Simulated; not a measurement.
# Cl6Br2SbHg3, a composed functional: a self-consistent calculation at fixed positions

Program: an electronic-structure code (development build), plane waves with its own PAW datasets. The cell is disordered. It was generated, and needn't be a real material.

## Input

Lengths are in Å, energies in eV and positions fractional. Keys for the starting density, mixing and convergence are left out.

```yaml
crystal:
  lattice:
    - [7.573945, 0.762574, 0.247109]
    - [-1.066978, 7.055334, 0.272009]
    - [1.217294, 0.5905, 7.136752]
  atoms:
    - { symbol: Cl, position: [0.892888, 0.499957, 0.961687] }
    - { symbol: Cl, position: [0.571672, 0.480243, 0.265197] }
    - { symbol: Cl, position: [0.287173, 0.2192, 0.496784] }
    - { symbol: Cl, position: [0.643575, 0.318052, 0.623166] }
    - { symbol: Br, position: [0.087072, 0.231174, 0.181247] }
    - { symbol: Br, position: [0.344965, 0.813377, 0.386141] }
    - { symbol: Sb, position: [0.904963, 0.081412, 0.82396] }
    - { symbol: Hg, position: [0.326529, 0.989658, 0.8706] }
    - { symbol: Hg, position: [0.909248, 0.693012, 0.538688] }
    - { symbol: Hg, position: [0.297878, 0.522451, 0.786957] }
    - { symbol: Cl, position: [0.714255, 0.028045, 0.353087] }
    - { symbol: Cl, position: [0.615864, 0.730411, 0.916723] }
kpoints:
  mp_grid: { grid: [3, 3, 3], shift: [0.5, 0.5, 0.5] }
magnetization:
  spin_polarized: false
scf:
  occupations: { method: fermi_dirac, width: 0.0303 }
  lower_state_search: "off"
hamiltonian:
  pseudopotentials: { kind: paw }
  xc: { exchange: r2scan, correlation: pbesol }
basis:
  ecutwfc: 500
```

## Result

- Free energy: -60148.4785 eV per cell, -5012.3732 eV per atom (its zero depends on the PAW datasets)
- Energy extrapolated to zero smearing: -60148.4640 eV per cell
- Valence electrons: 131
- k-points at the start of the run: 14
- Spin: not polarised

Electrons near each atom are the smooth valence density's integral over a sphere (radii in Å: Cl 1.28, Br 1.40, Sb 1.40, Hg 1.40). The spheres may overlap, only waves up to 11 Å⁻¹ are summed, and the values aren't ionic charges.

| Atom | Electrons |
|---|---|
| Cl 1 | 6.05 |
| Cl 2 | 6.00 |
| Cl 3 | 6.02 |
| Cl 4 | 6.05 |
| Br 5 | 5.89 |
| Br 6 | 5.84 |
| Sb 7 | 12.48 |
| Hg 8 | 18.33 |
| Hg 9 | 18.27 |
| Hg 10 | 18.26 |
| Cl 11 | 6.03 |
| Cl 12 | 6.06 |

Long-wave Fourier components of the smooth valence density, as its integral over the cell times exp(-iG·r), in electrons:

| h k l | d, Å | Re | Im |
|---|---|---|---|
| 1 0 0 | 7.434 | 1.98 | -8.71 |
| 0 1 0 | 7.093 | -0.14 | 6.37 |
| 0 0 1 | 7.068 | -0.76 | 34.9 |
| 1 0 1 | 5.770 | 8.14 | -10.1 |
| 1 -1 0 | 5.319 | 5.80 | -3.38 |
| 0 1 1 | 5.292 | 4.41 | -8.08 |
| 1 1 0 | 4.963 | -3.09 | -0.84 |
| 0 1 -1 | 4.763 | 12.2 | -7.42 |
| 1 0 -1 | 4.653 | -19.5 | -14.0 |
| 1 1 1 | 4.548 | -1.99 | -19.9 |
| 1 -1 1 | 4.408 | -7.35 | 15.7 |
| 1 -1 -1 | 4.108 | -0.85 | 17.8 |
| 2 0 0 | 3.717 | -15.0 | 34.6 |
| 1 1 -1 | 3.704 | 13.6 | -27.5 |

This state isn't known to be the ground state.
